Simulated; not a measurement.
# LiTiO2, HSE06: a self-consistent calculation at fixed positions

Program: an electronic-structure code (development build), plane waves with its own PAW datasets. The cell is a known structure type with other elements put in, at an estimated volume. It was generated, and needn't be a real material.

## Input

Lengths are in Å, energies in eV and positions fractional. Keys for the starting density, mixing and convergence are left out.

```yaml
crystal:
  lattice:
    - [1.47134993, 2.54845085, 0.0]
    - [-1.47134993, 2.54845085, 0.0]
    - [0.0, -1.69896757, 4.89541726]
  atoms:
    - { symbol: Li, position: [0.5, 0.5, 0.5] }
    - { symbol: Ti, position: [0.0, 0.0, 0.0] }
    - { symbol: O, position: [0.2592, 0.2592, 0.7776] }
    - { symbol: O, position: [0.7408, 0.7408, 0.2224] }
kpoints:
  mp_grid: { grid: [4, 4, 2], shift: [0, 0, 0] }
magnetization:
  spin_polarized: false
scf:
  occupations: { method: cold, width: 0.2813 }
hamiltonian:
  pseudopotentials: { kind: paw }
  xc: hse06
basis:
  ecutwfc: 420
```

## Result

The hybrid ran on the mesh above. Its free energy and density were then corrected to a 7×7×4 mesh, by adding the change that a PBE run showed between the two meshes.

- Free energy: -3843.6241 eV per cell, -960.9060 eV per atom (its zero depends on the PAW datasets)
- Valence electrons: 27
- k-points at the start of the run: 14
- Spin: not polarised

Electrons near each atom are the smooth valence density's integral over a sphere (radii in Å: Li 1.40, Ti 1.40, O 0.95). The spheres may overlap, only waves up to 11 Å⁻¹ are summed, and the values aren't ionic charges.

| Atom | Electrons |
|---|---|
| Li 1 | 3.15 |
| Ti 2 | 11.81 |
| O 3 | 5.82 |
| O 4 | 5.82 |

Long-wave Fourier components of the smooth valence density, as its integral over the cell times exp(-iG·r), in electrons:

| h k l | d, Å | Re | Im |
|---|---|---|---|
| 0 0 1 | 4.895 | 9.07 | 0.00 |
| 0 1 0 | 2.511 | 4.04 | 0.00 |
| 1 1 -1 | 2.511 | 4.04 | 0.00 |
| 1 0 0 | 2.511 | 4.04 | 0.00 |
| 0 0 2 | 2.448 | 0.43 | 0.00 |
| 0 1 -1 | 2.408 | 0.04 | 0.00 |
| 1 1 0 | 2.408 | 0.03 | 0.00 |
| 1 0 -1 | 2.408 | 0.04 | 0.00 |
| 0 1 1 | 2.094 | 12.9 | 0.00 |
| 1 1 -2 | 2.094 | 13.0 | 0.00 |
| 1 0 1 | 2.094 | 12.9 | 0.00 |
| 1 1 1 | 1.925 | 1.45 | 0.00 |
| 0 1 -2 | 1.925 | 1.46 | 0.00 |
| 1 0 -2 | 1.925 | 1.46 | 0.00 |

This state isn't known to be the ground state.
